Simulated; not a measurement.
# BaS2Cu2, r2SCAN with spin-orbit coupling: a self-consistent calculation at fixed positions

Program: an electronic-structure code (development build), plane waves with its own PAW datasets. The cell is a known structure type with other elements put in, at an estimated volume. It was generated, and needn't be a real material.

## Input

Lengths are in Å, energies in eV and positions fractional. Keys for the starting density, mixing and convergence are left out.

```yaml
crystal:
  lattice:
    - [0.0, 3.88734, 0.0]
    - [3.88734, 0.0, 0.0]
    - [1.94367, 1.94367, -6.343629]
  atoms:
    - { symbol: Ba, position: [0.0, 0.0, 0.0] }
    - { symbol: S, position: [0.3614, 0.3614, 0.2772] }
    - { symbol: S, position: [0.6386, 0.6386, 0.7228] }
    - { symbol: Cu, position: [0.75, 0.25, 0.5] }
    - { symbol: Cu, position: [0.25, 0.75, 0.5] }
kpoints:
  mp_grid: { grid: [5, 5, 3], shift: [0.0, 0.0, 0.0] }
magnetization:
  noncollinear: true
  spin_orbit: true
scf:
  occupations: { method: fermi_dirac }
hamiltonian:
  pseudopotentials: { kind: paw_fr }
  xc: r2scan
basis:
  ecutwfc: 500
```

## Result

- Free energy: -21026.7174 eV per cell, -4205.3435 eV per atom (its zero depends on the PAW datasets)
- Energy extrapolated to zero smearing: -21026.7162 eV per cell
- Valence electrons: 60
- k-points at the start of the run: 24
- Spin: spinor wavefunctions, with every site's spin moment under 0.01 μB

Electrons near each atom are the smooth valence density's integral over a sphere (radii in Å: Ba 1.40, S 1.32, Cu 1.40). The spheres may overlap, only waves up to 11 Å⁻¹ are summed, and the values aren't ionic charges.

| Atom | Electrons |
|---|---|
| Ba 1 | 7.44 |
| S 2 | 5.50 |
| S 3 | 5.50 |
| Cu 4 | 18.66 |
| Cu 5 | 18.66 |

Long-wave Fourier components of the smooth valence density, as its integral over the cell times exp(-iG·r), in electrons:

| h k l | d, Å | Re | Im |
|---|---|---|---|
| 0 0 1 | 6.344 | -29.7 | 0.00 |
| 0 1 0 | 3.717 | 0.06 | 0.00 |
| 0 1 1 | 3.717 | 0.06 | 0.00 |
| 1 0 0 | 3.717 | 0.06 | 0.00 |
| 1 0 1 | 3.717 | 0.06 | 0.00 |
| 0 0 2 | 3.172 | 28.1 | 0.00 |
| 0 1 2 | 2.862 | 7.25 | 0.00 |
| 0 1 -1 | 2.862 | 7.25 | 0.00 |
| 1 0 2 | 2.862 | 7.25 | 0.00 |
| 1 0 -1 | 2.862 | 7.25 | 0.00 |
| 1 1 1 | 2.749 | -20.7 | 0.00 |
| 1 -1 0 | 2.749 | -20.7 | 0.00 |
| 1 1 0 | 2.522 | 28.5 | 0.00 |
| 1 1 2 | 2.522 | 28.5 | 0.00 |

This state isn't known to be the ground state.
